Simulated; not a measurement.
# Zn2Sc2, HSE06: a self-consistent calculation at fixed positions

Program: an electronic-structure code (development build), plane waves with its own PAW datasets. The cell is strained, with displaced atoms. It was generated, and needn't be a real material.

## Input

Lengths are in Å, energies in eV and positions fractional. Keys for the starting density, mixing and convergence are left out.

```yaml
crystal:
  lattice:
    - [6.601037, 0.000595, -0.01145]
    - [0.000297, 3.299854, -0.009483]
    - [-0.005725, -0.009483, 3.303695]
  atoms:
    - { symbol: Zn, position: [0.251589, 0.479815, 0.509904] }
    - { symbol: Zn, position: [0.745066, 0.487003, 0.491318] }
    - { symbol: Sc, position: [0.00089, 0.969137, 0.02784] }
    - { symbol: Sc, position: [0.497385, 0.985874, 5.4e-05] }
kpoints:
  mp_grid: { grid: [2, 4, 4], shift: [0, 0, 0] }
magnetization:
  spin_polarized: false
scf:
  occupations: { method: fermi_dirac }
hamiltonian:
  pseudopotentials: { kind: paw }
  xc: hse06
basis:
  ecutwfc: 420
```

## Result

The hybrid ran on the mesh above. Its free energy and density were then corrected to a 3×6×5 mesh, by adding the change that a PBE run showed between the two meshes.

- Free energy: -10911.1489 eV per cell, -2727.7872 eV per atom (its zero depends on the PAW datasets)
- Valence electrons: 46
- k-points at the start of the run: 20
- Spin: not polarised

Electrons near each atom are the smooth valence density's integral over a sphere (radii in Å: Zn 1.40, Sc 1.40). The spheres may overlap, only waves up to 11 Å⁻¹ are summed, and the values aren't ionic charges.

| Atom | Electrons |
|---|---|
| Zn 1 | 11.43 |
| Zn 2 | 11.41 |
| Sc 3 | 9.43 |
| Sc 4 | 9.43 |

Long-wave Fourier components of the smooth valence density, as its integral over the cell times exp(-iG·r), in electrons:

| h k l | d, Å | Re | Im |
|---|---|---|---|
| 1 0 0 | 6.601 | -0.46 | -0.22 |
| 0 0 1 | 3.304 | -4.44 | -1.12 |
| 2 0 0 | 3.300 | -4.37 | -0.23 |
| 0 1 0 | 3.300 | -4.43 | 0.04 |
| 1 0 -1 | 2.958 | -0.73 | 0.93 |
| 1 1 0 | 2.952 | -0.11 | 0.50 |
| 1 -1 0 | 2.951 | 0.62 | -0.84 |
| 1 0 1 | 2.950 | 1.23 | -1.20 |
| 0 1 -1 | 2.341 | 23.7 | 3.74 |
| 2 0 -1 | 2.339 | 24.1 | 1.31 |
| 2 1 0 | 2.334 | 23.9 | 3.26 |
| 2 -1 0 | 2.333 | 23.9 | -2.45 |
| 2 0 1 | 2.331 | 23.9 | -0.49 |
| 0 1 1 | 2.328 | 23.9 | 1.96 |

This state isn't known to be the ground state.
